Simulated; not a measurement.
# Rh3Ni, a composed functional: a self-consistent calculation at fixed positions

Program: an electronic-structure code (development build), plane waves with its own PAW datasets. The cell is a known structure type with other elements put in, then strained and with its atoms displaced. It was generated, and needn't be a real material.

## Input

Lengths are in Å, energies in eV and positions fractional. Keys for the starting density, mixing and convergence are left out.

```yaml
crystal:
  lattice:
    - [3.773364, 0.040331, 0.001137]
    - [0.040331, 3.832698, -0.035671]
    - [0.001137, -0.035671, 3.779076]
  atoms:
    - { symbol: Rh, position: [0.004256, 0.472861, 0.486659] }
    - { symbol: Rh, position: [0.459991, 0.042537, 0.519254] }
    - { symbol: Rh, position: [0.549453, 0.53524, 0.993788] }
    - { symbol: Ni, position: [0.974391, 0.009468, 0.972955] }
kpoints:
  mp_grid: { grid: [5, 5, 5], shift: [0.0, 0.0, 0.5] }
magnetization:
  spin_polarized: false
scf:
  occupations: { method: fermi_dirac, width: 0.0445 }
  lower_state_search: "off"
hamiltonian:
  pseudopotentials: { kind: paw }
  xc:
    exchange: { pbe: { weight: 1.0, kappa: 0.725, mu: 0.249 } }
    correlation: pbe
basis:
  ecutwfc: 420
```

## Result

- Free energy: -25115.6599 eV per cell, -6278.9150 eV per atom (its zero depends on the PAW datasets)
- Energy extrapolated to zero smearing: -25115.6317 eV per cell
- Valence electrons: 69
- k-points at the start of the run: 63
- Spin: not polarised

Electrons near each atom are the smooth valence density's integral over a sphere (radii in Å: Rh 1.40, Ni 1.38). The spheres may overlap, only waves up to 11 Å⁻¹ are summed, and the values aren't ionic charges.

| Atom | Electrons |
|---|---|
| Rh 1 | 16.47 |
| Rh 2 | 16.44 |
| Rh 3 | 16.39 |
| Ni 4 | 17.82 |

Long-wave Fourier components of the smooth valence density, as its integral over the cell times exp(-iG·r), in electrons:

| h k l | d, Å | Re | Im |
|---|---|---|---|
| 0 1 0 | 3.832 | 2.40 | -3.60 |
| 0 0 1 | 3.779 | 2.34 | 3.49 |
| 1 0 0 | 3.773 | 3.20 | 2.78 |
| 1 1 0 | 2.717 | 1.85 | -4.89 |
| 0 1 -1 | 2.716 | 3.21 | 1.85 |
| 1 0 1 | 2.671 | 2.79 | 7.45 |
| 1 0 -1 | 2.669 | 3.18 | 7.73 |
| 0 1 1 | 2.666 | 3.69 | 9.20 |
| 1 -1 0 | 2.660 | 4.30 | -0.94 |
| 1 1 -1 | 2.219 | 33.1 | -3.67 |
| 1 1 1 | 2.193 | 32.4 | 0.10 |
| 1 -1 1 | 2.189 | 32.4 | 5.96 |
| 1 -1 -1 | 2.161 | 31.6 | 1.98 |
| 0 2 0 | 1.916 | 26.8 | -4.95 |

This state isn't known to be the ground state.
